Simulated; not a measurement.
# Sr2FeO4, r2SCAN: a self-consistent calculation at fixed positions

Program: an electronic-structure code (development build), plane waves with its own PAW datasets. The cell is a known structure type with other elements put in, at an estimated volume. It was generated, and needn't be a real material.

## Input

Lengths are in Å, energies in eV and positions fractional. Keys for the starting density, mixing and convergence are left out.

```yaml
crystal:
  lattice:
    - [0.0, 3.78200452, 0.0]
    - [3.78200452, 0.0, 0.0]
    - [1.89100226, 1.89100226, -6.1944248]
  atoms:
    - { symbol: Sr, position: [0.35538, 0.35538, 0.28924] }
    - { symbol: Sr, position: [0.64462, 0.64462, 0.71076] }
    - { symbol: Fe, position: [0.0, 0.0, 0.0] }
    - { symbol: O, position: [0.5, 0.0, 0.0] }
    - { symbol: O, position: [0.0, 0.5, 0.0] }
    - { symbol: O, position: [0.1579, 0.1579, 0.6842] }
    - { symbol: O, position: [0.8421, 0.8421, 0.3158] }
kpoints:
  mp_grid: { grid: [5, 5, 3], shift: [0.5, 0.5, 0.0] }
magnetization:
  spin_polarized: true
scf:
  occupations: { method: fermi_dirac }
hamiltonian:
  pseudopotentials: { kind: paw }
  xc: r2scan
basis:
  ecutwfc: 500
```

## Result

- Free energy: -13877.7743 eV per cell, -1982.5392 eV per atom (its zero depends on the PAW datasets)
- Energy extrapolated to zero smearing: -13877.7639 eV per cell
- Valence electrons: 60
- k-points at the start of the run: 24
- Spin: collinear
- Total spin moment of the cell: about 3.6 μB

Electrons near each atom are the smooth valence density's integral over a sphere (radii in Å: Sr 1.40, Fe 1.40, O 0.95). The spheres may overlap, only waves up to 11 Å⁻¹ are summed, and the values aren't ionic charges. The spin moments are the program's own, from other spheres that don't overlap.

| Atom | Electrons | Spin moment, μB |
|---|---|---|
| Sr 1 | 8.13 | 0.00 |
| Sr 2 | 8.13 | 0.00 |
| Fe 3 | 16.77 | 2.98 |
| O 4 | 5.78 | 0.12 |
| O 5 | 5.78 | 0.12 |
| O 6 | 5.68 | 0.05 |
| O 7 | 5.68 | 0.05 |

Long-wave Fourier components of the smooth valence density, as its integral over the cell times exp(-iG·r), in electrons:

| h k l | d, Å | Re | Im |
|---|---|---|---|
| 0 0 1 | 6.194 | 17.3 | 0.00 |
| 0 1 0 | 3.617 | 10.7 | 0.00 |
| 0 1 1 | 3.617 | 10.7 | 0.00 |
| 1 0 0 | 3.617 | 10.7 | 0.00 |
| 1 0 1 | 3.617 | 10.7 | 0.00 |
| 0 0 2 | 3.097 | 5.66 | 0.00 |
| 0 1 2 | 2.789 | 9.90 | 0.00 |
| 0 1 -1 | 2.789 | 9.90 | 0.00 |
| 1 0 2 | 2.789 | 9.90 | 0.00 |
| 1 0 -1 | 2.789 | 9.90 | 0.00 |
| 1 1 1 | 2.674 | 18.5 | 0.00 |
| 1 -1 0 | 2.674 | 18.5 | 0.00 |
| 1 1 0 | 2.455 | -2.82 | 0.00 |
| 1 1 2 | 2.455 | -2.82 | 0.00 |

This state isn't known to be the ground state.
